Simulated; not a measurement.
# Br2Ce2O2, a composed functional: a self-consistent calculation at fixed positions

Program: an electronic-structure code (development build), plane waves with its own PAW datasets. The cell is a known structure type with other elements put in, at an estimated volume. It was generated, and needn't be a real material.

## Input

Lengths are in Å, energies in eV and positions fractional. Keys for the starting density, mixing and convergence are left out.

```yaml
crystal:
  lattice:
    - [4.21122741, 0.0, 0.0]
    - [0.0, 4.21122741, 0.0]
    - [0.0, 0.0, 7.06281774]
  atoms:
    - { symbol: Br, position: [0.25, 0.25, 0.6299] }
    - { symbol: Br, position: [0.75, 0.75, 0.3701] }
    - { symbol: Ce, position: [0.25, 0.25, 0.17482], spin: 1.0 }
    - { symbol: Ce, position: [0.75, 0.75, 0.82518], spin: 1.0 }
    - { symbol: O, position: [0.25, 0.75, 0.0] }
    - { symbol: O, position: [0.75, 0.25, 0.0] }
kpoints:
  mp_grid: { grid: [4, 4, 3], shift: [0, 0, 0] }
magnetization:
  spin_polarized: true
scf:
  occupations: { method: fermi_dirac }
hamiltonian:
  pseudopotentials: { kind: paw }
  xc: { exchange: pbe, correlation: pbe, exx: { coeff: 0.407 } }
basis:
  ecutwfc: 420
```

## Result

- Free energy: -19879.7530 eV per cell, -3313.2922 eV per atom (its zero depends on the PAW datasets)
- Energy extrapolated to zero smearing: -19879.7530 eV per cell
- Valence electrons: 50
- k-points at the start of the run: 12
- Spin: collinear
- Total spin moment of the cell: about 2.0 μB

Electrons near each atom are the smooth valence density's integral over a sphere (radii in Å: Br 1.40, Ce 1.40, O 0.95). The spheres may overlap, only waves up to 11 Å⁻¹ are summed, and the values aren't ionic charges. The spin moments are the program's own, from other spheres that don't overlap.

| Atom | Electrons | Spin moment, μB |
|---|---|---|
| Br 1 | 6.19 | 0.00 |
| Br 2 | 6.19 | 0.00 |
| Ce 3 | 9.17 | 0.95 |
| Ce 4 | 9.17 | 0.95 |
| O 5 | 5.73 | -0.01 |
| O 6 | 5.73 | -0.01 |

Long-wave Fourier components of the smooth valence density, as its integral over the cell times exp(-iG·r), in electrons:

| h k l | d, Å | Re | Im |
|---|---|---|---|
| 0 0 1 | 7.063 | 12.3 | 0.00 |
| 0 1 1 | 3.617 | -4.94 | 0.00 |
| 0 1 -1 | 3.617 | 4.94 | 0.00 |
| 1 0 1 | 3.617 | -4.93 | 0.00 |
| 1 0 -1 | 3.617 | 4.93 | 0.00 |
| 0 0 2 | 3.531 | 2.95 | 0.00 |
| 1 1 0 | 2.978 | -5.56 | 0.00 |
| 1 -1 0 | 2.978 | 5.56 | 0.00 |
| 1 1 1 | 2.744 | 8.44 | 0.00 |
| 1 1 -1 | 2.744 | 8.44 | 0.00 |
| 1 -1 1 | 2.744 | -8.44 | 0.00 |
| 1 -1 -1 | 2.744 | -8.44 | 0.00 |
| 0 1 2 | 2.706 | -10.8 | 0.00 |
| 0 1 -2 | 2.706 | 10.8 | 0.00 |

This state isn't known to be the ground state. An open f shell has many self-consistent states, and a run often ends in a higher one.
